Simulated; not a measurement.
# ScO6, PBE: a self-consistent calculation at fixed positions

Program: an electronic-structure code (development build), plane waves with its own PAW datasets. The system is an isolated atom, molecule or cluster in a periodic box.

## Input

Lengths are in Å, energies in eV and positions fractional. Keys for the starting density, mixing and convergence are left out.

```yaml
crystal:
  lattice:
    - [12.871792, 0.0, 0.0]
    - [0.0, 13.059842, 0.0]
    - [0.0, 0.0, 11.99099]
  atoms:
    - { symbol: Sc, position: [0.49652267, 0.497811317, 0.501512958], spin: 0.1429 }
    - { symbol: O, position: [0.492657132, 0.366056136, 0.587372577], spin: 0.1429 }
    - { symbol: O, position: [0.504751981, 0.633943864, 0.418911351], spin: 0.1429 }
    - { symbol: O, position: [0.617685347, 0.551954475, 0.59961625], spin: 0.1429 }
    - { symbol: O, position: [0.386471639, 0.549211884, 0.608204096], spin: 0.1429 }
    - { symbol: O, position: [0.611730854, 0.445623216, 0.391795904], spin: 0.1429 }
    - { symbol: O, position: [0.382314653, 0.443802926, 0.398516011], spin: 0.1429 }
kpoints:
  mp_grid: { grid: [1, 1, 1], shift: [0.0, 0.0, 0.0] }
magnetization:
  spin_polarized: true
scf:
  occupations: { method: fermi_dirac }
hamiltonian:
  pseudopotentials: { kind: paw }
  xc: pbe
basis:
  ecutwfc: 420
```

## Result

- Free energy: -5520.8056 eV per cell, -788.6865 eV per atom (its zero depends on the PAW datasets)
- Energy extrapolated to zero smearing: -5520.7784 eV per cell
- Valence electrons: 47
- k-points at the start of the run: 1
- Spin: collinear
- Total spin moment of the cell: about 9.0 μB

Electrons near each atom are the smooth valence density's integral over a sphere (radii in Å: Sc 1.40, O 0.95). The spheres may overlap, only waves up to 11 Å⁻¹ are summed, and the values aren't ionic charges. The spin moments are the program's own, from other spheres that don't overlap.

| Atom | Electrons | Spin moment, μB |
|---|---|---|
| Sc 1 | 10.41 | -0.13 |
| O 2 | 5.22 | 1.29 |
| O 3 | 5.20 | 1.33 |
| O 4 | 5.19 | 1.38 |
| O 5 | 5.21 | 1.31 |
| O 6 | 5.18 | 1.40 |
| O 7 | 5.20 | 1.33 |

Long-wave Fourier components of the smooth valence density, as its integral over the cell times exp(-iG·r), in electrons:

| h k l | d, Å | Re | Im |
|---|---|---|---|
| 0 1 0 | 13.060 | -40.6 | -0.48 |
| 1 0 0 | 12.872 | -39.9 | -0.39 |
| 0 0 1 | 11.991 | -39.1 | 0.25 |
| 1 1 0 | 9.168 | 33.6 | 0.74 |
| 1 -1 0 | 9.168 | 34.6 | -0.05 |
| 0 1 1 | 8.833 | 33.6 | 0.04 |
| 0 1 -1 | 8.833 | 34.1 | 0.54 |
| 1 0 1 | 8.774 | 33.9 | 0.08 |
| 1 0 -1 | 8.774 | 33.2 | 0.55 |
| 1 1 1 | 7.283 | -29.5 | -0.33 |
| 1 1 -1 | 7.283 | -27.1 | -0.70 |
| 1 -1 1 | 7.283 | -28.7 | 0.19 |
| 1 -1 -1 | 7.283 | -29.9 | -0.29 |
| 0 2 0 | 6.530 | 25.6 | 0.78 |

This state isn't known to be the ground state.
